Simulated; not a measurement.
# Ge4Fe6Li, a composed functional: a self-consistent calculation at fixed positions

Program: an electronic-structure code (development build), plane waves with its own PAW datasets. The cell is a slab in vacuum. It was generated, and needn't be a real material.

## Input

Lengths are in Å, energies in eV and positions fractional. Keys for the starting density, mixing and convergence are left out.

```yaml
crystal:
  lattice:
    - [5.067429, 0.0, 0.0]
    - [-2.577979, 4.348447, 0.0]
    - [0.0, 0.0, 21.57755539]
  atoms:
    - { symbol: Ge, position: [0.391494, 0.088257, 0.395957] }
    - { symbol: Ge, position: [0.701713, 0.762233, 0.39392785] }
    - { symbol: Ge, position: [0.304544, 0.94463, 0.50729079] }
    - { symbol: Ge, position: [0.106941, 0.573475, 0.58377787] }
    - { symbol: Fe, position: [0.687669, 0.730018, 0.60607215], spin: 4.0 }
    - { symbol: Fe, position: [0.801722, 0.890513, 0.49652504], spin: 4.0 }
    - { symbol: Li, position: [0.034798, 0.401066, 0.39511576] }
    - { symbol: Fe, position: [0.76315, 0.378634, 0.49688907], spin: 4.0 }
    - { symbol: Fe, position: [0.164395, 0.199834, 0.60008053], spin: 4.0 }
    - { symbol: Fe, position: [0.63011, 0.164672, 0.60540327], spin: 4.0 }
    - { symbol: Fe, position: [0.225859, 0.376167, 0.48533867], spin: 4.0 }
kpoints:
  mp_grid: { grid: [4, 4, 1], shift: [0.5, 0.0, 0.0] }
magnetization:
  spin_polarized: true
scf:
  occupations: { method: fermi_dirac }
hamiltonian:
  pseudopotentials: { kind: paw }
  xc: { exchange: r2scan, correlation: pbe }
efield:
  axis: 3
  dipole_correction: true
  amplitude: -0.021
basis:
  ecutwfc: 500
```

## Result

- Free energy: -44319.1072 eV per cell, -4029.0097 eV per atom (its zero depends on the PAW datasets)
- Energy extrapolated to zero smearing: -44318.9919 eV per cell
- Valence electrons: 155
- k-points at the start of the run: 8
- Spin: collinear
- Total spin moment of the cell: about 15.6 μB

Electrons near each atom are the smooth valence density's integral over a sphere (radii in Å: Ge 1.40, Fe 1.40, Li 1.40). The spheres may overlap, only waves up to 11 Å⁻¹ are summed, and the values aren't ionic charges. The spin moments are the program's own, from other spheres that don't overlap.

| Atom | Electrons | Spin moment, μB |
|---|---|---|
| Ge 1 | 12.79 | -0.01 |
| Ge 2 | 12.85 | -0.04 |
| Ge 3 | 13.61 | -0.05 |
| Ge 4 | 13.73 | -0.06 |
| Fe 5 | 15.53 | 2.97 |
| Fe 6 | 15.96 | 2.61 |
| Li 7 | 2.87 | -0.02 |
| Fe 8 | 15.98 | 2.50 |
| Fe 9 | 15.94 | 2.56 |
| Fe 10 | 15.73 | 2.77 |
| Fe 11 | 15.87 | 2.62 |

Long-wave Fourier components of the smooth valence density, as its integral over the cell times exp(-iG·r), in electrons:

| h k l | d, Å | Re | Im |
|---|---|---|---|
| 0 0 1 | 21.578 | -135 | 15.6 |
| 0 0 2 | 10.789 | 86.0 | -24.8 |
| 0 0 3 | 7.192 | -28.8 | 24.1 |
| 0 0 4 | 5.394 | -12.7 | -14.0 |
| 1 -1 0 | 4.398 | 9.14 | 1.42 |
| 1 0 0 | 4.359 | -4.92 | 8.90 |
| 0 1 0 | 4.348 | 9.77 | -8.09 |
| 0 0 5 | 4.316 | 24.7 | -1.38 |
| 1 -1 1 | 4.309 | -11.8 | -3.86 |
| 1 -1 -1 | 4.309 | -1.91 | 1.23 |
| 1 0 1 | 4.273 | 0.94 | -1.09 |
| 1 0 -1 | 4.273 | 3.65 | -12.2 |
| 0 1 1 | 4.263 | -1.99 | 4.09 |
| 0 1 -1 | 4.263 | -12.8 | 11.2 |

This state isn't known to be the ground state.
